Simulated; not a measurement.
# Al2SGe2, BLYP: a self-consistent calculation at fixed positions

Program: an electronic-structure code (development build), plane waves with its own PAW datasets. The cell is a known structure type with other elements put in, then strained and with its atoms displaced. It was generated, and needn't be a real material.

## Input

Lengths are in Å, energies in eV and positions fractional. Keys for the starting density, mixing and convergence are left out.

```yaml
crystal:
  lattice:
    - [3.966139, -0.032564, 0.00116]
    - [-2.01127, 3.572142, -0.094362]
    - [0.001844, -0.172197, 6.491442]
  atoms:
    - { symbol: Al, position: [0.346171, 0.652854, 0.635183] }
    - { symbol: Al, position: [0.658681, 0.326099, 0.360717] }
    - { symbol: S, position: [0.946087, 0.948317, 0.004997] }
    - { symbol: Ge, position: [0.351348, 0.683295, 0.256133] }
    - { symbol: Ge, position: [0.717457, 0.36717, 0.757955] }
kpoints:
  mp_grid: { grid: [5, 5, 3], shift: [0.0, 0.5, 0.5] }
magnetization:
  spin_polarized: false
scf:
  occupations: { method: fermi_dirac }
  lower_state_search: "off"
hamiltonian:
  pseudopotentials: { kind: paw }
  xc: blyp
basis:
  ecutwfc: 420
```

## Result

- Free energy: -10596.2008 eV per cell, -2119.2402 eV per atom (its zero depends on the PAW datasets)
- Energy extrapolated to zero smearing: -10596.1594 eV per cell
- Valence electrons: 40
- k-points at the start of the run: 38
- Spin: not polarised

Electrons near each atom are the smooth valence density's integral over a sphere (radii in Å: Al 1.40, S 1.32, Ge 1.40). The spheres may overlap, only waves up to 11 Å⁻¹ are summed, and the values aren't ionic charges.

| Atom | Electrons |
|---|---|
| Al 1 | 2.35 |
| Al 2 | 2.34 |
| S 3 | 5.19 |
| Ge 4 | 13.19 |
| Ge 5 | 13.14 |

Long-wave Fourier components of the smooth valence density, as its integral over the cell times exp(-iG·r), in electrons:

| h k l | d, Å | Re | Im |
|---|---|---|---|
| 0 0 1 | 6.485 | 2.41 | -0.20 |
| 0 1 0 | 3.552 | -9.23 | 2.83 |
| 1 -1 0 | 3.487 | -8.85 | 0.78 |
| 1 0 0 | 3.439 | -6.22 | 2.87 |
| 0 0 2 | 3.242 | -17.5 | 1.62 |
| 0 1 -1 | 3.187 | -12.7 | 3.00 |
| 1 -1 1 | 3.105 | 18.9 | -1.70 |
| 1 0 -1 | 3.071 | 20.0 | -2.13 |
| 0 1 1 | 3.048 | 18.4 | -2.58 |
| 1 -1 -1 | 3.038 | -12.7 | 0.23 |
| 1 0 1 | 3.007 | -13.6 | 5.38 |
| 0 1 -2 | 2.460 | 10.6 | 0.00 |
| 1 -1 2 | 2.406 | 10.9 | -1.44 |
| 1 0 -2 | 2.390 | 8.45 | -0.17 |

This state isn't known to be the ground state.
